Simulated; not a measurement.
# YOs2Si2, PBE: a self-consistent calculation at fixed positions

Program: an electronic-structure code (development build), plane waves with its own PAW datasets. The cell matches entry 1538234 of the Crystallography Open Database, at 1.023 times its volume per atom.

## Input

Lengths are in Å, energies in eV and positions fractional. Keys for the starting density, mixing and convergence are left out.

```yaml
crystal:
  lattice:
    - [0.0, 4.166443, 0.0]
    - [4.166443, 0.0, 0.0]
    - [2.083222, 2.083222, -4.881773]
  atoms:
    - { symbol: "Y", position: [0.0, 0.0, 0.0] }
    - { symbol: Os, position: [0.75, 0.25, 0.5] }
    - { symbol: Os, position: [0.25, 0.75, 0.5] }
    - { symbol: Si, position: [0.375, 0.375, 0.25] }
    - { symbol: Si, position: [0.625, 0.625, 0.75] }
kpoints:
  mp_grid: { grid: [5, 5, 4], shift: [0.5, 0.5, 0.5] }
magnetization:
  spin_polarized: false
scf:
  occupations: { method: fermi_dirac }
  lower_state_search: "off"
hamiltonian:
  pseudopotentials: { kind: paw }
  xc: pbe
basis:
  ecutwfc: 420
```

## Result

- Free energy: -27892.9735 eV per cell, -5578.5947 eV per atom (its zero depends on the PAW datasets)
- Energy extrapolated to zero smearing: -27892.9252 eV per cell
- Valence electrons: 51
- k-points at the start of the run: 30
- Spin: not polarised

Electrons near each atom are the smooth valence density's integral over a sphere (radii in Å: Y 1.40, Os 1.40, Si 1.40). The spheres may overlap, only waves up to 11 Å⁻¹ are summed, and the values aren't ionic charges.

| Atom | Electrons |
|---|---|
| Y 1 | 8.85 |
| Os 2 | 15.09 |
| Os 3 | 15.09 |
| Si 4 | 4.05 |
| Si 5 | 4.05 |

Long-wave Fourier components of the smooth valence density, as its integral over the cell times exp(-iG·r), in electrons:

| h k l | d, Å | Re | Im |
|---|---|---|---|
| 0 0 1 | 4.882 | -17.7 | 0.00 |
| 0 1 0 | 3.832 | 4.07 | 0.00 |
| 0 1 1 | 3.832 | 4.07 | 0.00 |
| 1 0 0 | 3.832 | 4.07 | 0.00 |
| 1 0 1 | 3.832 | 4.07 | 0.00 |
| 1 1 1 | 2.946 | -10.7 | 0.00 |
| 1 -1 0 | 2.946 | -10.7 | 0.00 |
| 0 1 2 | 2.565 | 5.17 | 0.00 |
| 1 0 2 | 2.565 | 5.17 | 0.00 |
| 0 1 -1 | 2.565 | 5.17 | 0.00 |
| 1 0 -1 | 2.565 | 5.17 | 0.00 |
| 1 1 0 | 2.522 | 18.9 | 0.00 |
| 1 1 2 | 2.522 | 18.9 | 0.00 |
| 1 -1 1 | 2.522 | 18.9 | 0.00 |

This state isn't known to be the ground state.
